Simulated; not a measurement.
# LiPt, PBE: a self-consistent calculation at fixed positions

Program: an electronic-structure code (development build), plane waves with its own PAW datasets. The cell is a known structure type with other elements put in, then strained and with its atoms displaced. It was generated, and needn't be a real material.

## Input

Lengths are in Å, energies in eV and positions fractional. Keys for the starting density, mixing and convergence are left out.

```yaml
crystal:
  lattice:
    - [3.029383, -0.014615, -0.015552]
    - [-0.014615, 3.034837, 0.005183]
    - [-0.015552, 0.005183, 3.014426]
  atoms:
    - { symbol: Li, position: [0.007961, 0.012287, 0.030016] }
    - { symbol: Pt, position: [0.538091, 0.490086, 0.553671] }
kpoints:
  mp_grid: { grid: [6, 6, 6], shift: [0.0, 0.0, 0.5] }
magnetization:
  spin_polarized: false
scf:
  occupations: { method: fermi_dirac }
  lower_state_search: "off"
hamiltonian:
  pseudopotentials: { kind: paw }
  xc: pbe
basis:
  ecutwfc: 420
```

## Result

- Free energy: -12728.6371 eV per cell, -6364.3185 eV per atom (its zero depends on the PAW datasets)
- Energy extrapolated to zero smearing: -12728.6259 eV per cell
- Valence electrons: 21
- k-points at the start of the run: 108
- Spin: not polarised

Electrons near each atom are the smooth valence density's integral over a sphere (radii in Å: Li 1.40, Pt 1.40). The spheres may overlap, only waves up to 11 Å⁻¹ are summed, and the values aren't ionic charges.

| Atom | Electrons |
|---|---|
| Li 1 | 3.32 |
| Pt 2 | 16.84 |

Long-wave Fourier components of the smooth valence density, as its integral over the cell times exp(-iG·r), in electrons:

| h k l | d, Å | Re | Im |
|---|---|---|---|
| 0 1 0 | 3.035 | -9.03 | -0.84 |
| 1 0 0 | 3.029 | -8.72 | 2.51 |
| 0 0 1 | 3.014 | -8.41 | 3.26 |
| 1 -1 0 | 2.154 | 8.43 | -2.10 |
| 1 0 -1 | 2.148 | 8.69 | 0.92 |
| 0 1 1 | 2.142 | 8.38 | -2.35 |
| 0 1 -1 | 2.135 | 8.08 | 2.94 |
| 1 1 0 | 2.134 | 8.51 | -1.45 |
| 1 0 1 | 2.126 | 7.42 | -4.21 |
| 1 -1 -1 | 1.761 | -3.65 | 0.12 |
| 1 1 -1 | 1.746 | -3.47 | -0.70 |
| 1 -1 1 | 1.745 | -2.58 | 2.70 |
| 1 1 1 | 1.738 | -2.93 | 1.96 |
| 0 2 0 | 1.517 | 4.62 | 0.24 |

This state isn't known to be the ground state.
